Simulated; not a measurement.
# Co3Ta, revPBE +U with spin-orbit coupling: a self-consistent calculation at fixed positions

Program: an electronic-structure code (development build), plane waves with its own PAW datasets. The cell is a known structure type with other elements put in, at an estimated volume. It was generated, and needn't be a real material.

## Input

Lengths are in Å, energies in eV and positions fractional. Keys for the starting density, mixing and convergence are left out.

```yaml
crystal:
  lattice:
    - [0.0, 3.715915, 0.0]
    - [3.715915, 0.0, 0.0]
    - [1.857958, 1.857958, -3.820305]
  atoms:
    - { symbol: Co, position: [0.75, 0.25, 0.5], spin: 3, spin_axis: [0.40071, 0.40071, -0.82393] }
    - { symbol: Co, position: [0.25, 0.75, 0.5], spin: 3, spin_axis: [0.40071, 0.40071, -0.82393] }
    - { symbol: Ta, position: [0.0, 0.0, 0.0] }
    - { symbol: Co, position: [0.5, 0.5, 0.0], spin: 3, spin_axis: [0.40071, 0.40071, -0.82393] }
kpoints:
  mp_grid: { grid: [5, 5, 5], shift: [0.0, 0.0, 0.5] }
magnetization:
  noncollinear: true
  spin_orbit: true
scf:
  occupations: { method: fermi_dirac }
hamiltonian:
  pseudopotentials: { kind: paw_fr }
  xc: revpbe
  hubbard:
    projectors: all-electron-ortho-atomic
    sites: [{ species: Co, l: d, u_eff: 1.95 }]
basis:
  ecutwfc: 420
```

## Result

- Free energy: -25349.6549 eV per cell, -6337.4137 eV per atom (its zero depends on the PAW datasets)
- Energy extrapolated to zero smearing: -25349.6145 eV per cell
- Valence electrons: 64
- k-points at the start of the run: 125 (the crystal's symmetry wasn't imposed)
- Spin: spinor wavefunctions
- Total spin moment of the cell: about (0.0, 0.0, -3.2) μB

Electrons near each atom are the smooth valence density's integral over a sphere (radii in Å: Co 1.39, Ta 1.40). The spheres may overlap, only waves up to 11 Å⁻¹ are summed, and the values aren't ionic charges. The spin moments are the program's own, under a smooth weight round each atom that overlaps its neighbours', so an atom can show some of a neighbour's spin and they needn't add up to the total.

| Atom | Electrons | Spin moment (x, y, z), μB |
|---|---|---|
| Co 1 | 16.90 | 0.00, 0.00, -1.09 |
| Co 2 | 16.84 | 0.00, 0.00, -1.31 |
| Ta 3 | 11.31 | 0.00, 0.00, 0.34 |
| Co 4 | 16.85 | 0.00, 0.00, -1.30 |

Eigenvalues of the Hubbard occupation matrices (spin and orbital together):

- Co 1 3d: 0.44 0.59 0.72 0.79 0.80 0.88 0.90 0.91 0.92 0.94
- Co 2 3d: 0.19 0.56 0.79 0.81 0.82 0.90 0.91 0.92 0.92 0.97
- Co 4 3d: 0.40 0.51 0.56 0.86 0.88 0.90 0.93 0.93 0.93 0.94

Long-wave Fourier components of the smooth valence density, as the integral over the cell of the density times exp(-iG·r), in electrons:

| h k l | d, Å | Re | Im |
|---|---|---|---|
| 0 0 1 | 3.820 | -5.71 | 0.00 |
| 0 1 1 | 3.342 | -5.93 | 0.02 |
| 1 0 1 | 3.342 | -5.93 | -0.02 |
| 0 1 0 | 3.342 | -5.93 | -0.02 |
| 1 0 0 | 3.342 | -5.93 | 0.02 |
| 1 -1 0 | 2.627 | -6.23 | 0.00 |
| 1 1 1 | 2.627 | -6.23 | 0.00 |
| 1 1 2 | 2.165 | 34.5 | 0.00 |
| 1 -1 1 | 2.165 | 34.5 | 0.00 |
| 1 -1 -1 | 2.165 | 34.5 | 0.00 |
| 1 1 0 | 2.165 | 34.5 | 0.00 |
| 0 1 2 | 2.101 | -6.15 | -0.04 |
| 1 0 2 | 2.101 | -6.15 | 0.04 |
| 0 1 -1 | 2.101 | -6.15 | 0.04 |

This state isn't known to be the ground state.
